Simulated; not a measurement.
# B2Rb6P4, PBE: a self-consistent calculation at fixed positions

Program: an electronic-structure code (development build), plane waves with its own PAW datasets. The cell is strained, with displaced atoms. It was generated, and needn't be a real material.

## Input

Lengths are in Å, energies in eV and positions fractional. Keys for the starting density, mixing and convergence are left out.

```yaml
crystal:
  lattice:
    - [4.700637, 4.674244, 0.093494]
    - [4.711665, -4.685635, -0.045337]
    - [3.216498, -0.136622, -8.993012]
  atoms:
    - { symbol: B, position: [0.215663, 0.793869, 0.734968] }
    - { symbol: B, position: [0.801086, 0.20754, 0.254743] }
    - { symbol: Rb, position: [0.161114, 0.849205, 0.239201] }
    - { symbol: Rb, position: [0.844436, 0.166511, 0.749117] }
    - { symbol: P, position: [0.08027, 0.631859, 0.647151] }
    - { symbol: P, position: [0.35351, 0.897554, 0.830186] }
    - { symbol: P, position: [0.930559, 0.346861, 0.345247] }
    - { symbol: P, position: [0.643147, 0.102942, 0.149296] }
    - { symbol: Rb, position: [0.332925, 0.272665, 0.473765] }
    - { symbol: Rb, position: [0.758776, 0.634649, 0.013579] }
    - { symbol: Rb, position: [0.651686, 0.742997, 0.532717] }
    - { symbol: Rb, position: [0.263544, 0.317504, 0.96956] }
kpoints:
  mp_grid: { grid: [3, 3, 2], shift: [0.5, 0.5, 0.0] }
magnetization:
  spin_polarized: false
scf:
  occupations: { method: fermi_dirac }
  lower_state_search: "off"
hamiltonian:
  pseudopotentials: { kind: paw }
  xc: pbe
basis:
  ecutwfc: 420
```

## Result

- Free energy: -22942.8404 eV per cell, -1911.9034 eV per atom (its zero depends on the PAW datasets)
- Energy extrapolated to zero smearing: -22942.8403 eV per cell
- Valence electrons: 80
- k-points at the start of the run: 10
- Spin: not polarised

Electrons near each atom are the smooth valence density's integral over a sphere (radii in Å: B 1.15, Rb 1.40, P 1.39). The spheres may overlap, only waves up to 11 Å⁻¹ are summed, and the values aren't ionic charges.

| Atom | Electrons |
|---|---|
| B 1 | 3.10 |
| B 2 | 3.00 |
| Rb 3 | 7.46 |
| Rb 4 | 7.46 |
| P 5 | 4.58 |
| P 6 | 4.80 |
| P 7 | 4.70 |
| P 8 | 4.57 |
| Rb 9 | 7.47 |
| Rb 10 | 7.46 |
| Rb 11 | 7.47 |
| Rb 12 | 7.46 |

Long-wave Fourier components of the smooth valence density, as its integral over the cell times exp(-iG·r), in electrons:

| h k l | d, Å | Re | Im |
|---|---|---|---|
| 0 0 1 | 9.006 | -0.20 | 1.35 |
| 1 0 0 | 6.465 | 3.69 | -0.88 |
| 0 1 0 | 6.416 | 1.64 | -1.87 |
| 0 1 1 | 6.018 | -2.83 | -1.71 |
| 1 0 1 | 5.908 | 1.68 | 0.11 |
| 1 0 -1 | 4.775 | -0.31 | 1.36 |
| 0 1 -1 | 4.682 | 2.85 | -0.30 |
| 1 -1 0 | 4.678 | -0.64 | -0.65 |
| 1 1 1 | 4.639 | 1.19 | -1.58 |
| 0 0 2 | 4.503 | 1.71 | -0.87 |
| 1 1 0 | 4.439 | -4.94 | -1.85 |
| 0 1 2 | 4.241 | -6.04 | -1.34 |
| 1 -1 -1 | 4.203 | 6.34 | -3.71 |
| 1 0 2 | 4.151 | -6.06 | 0.53 |

This state isn't known to be the ground state.
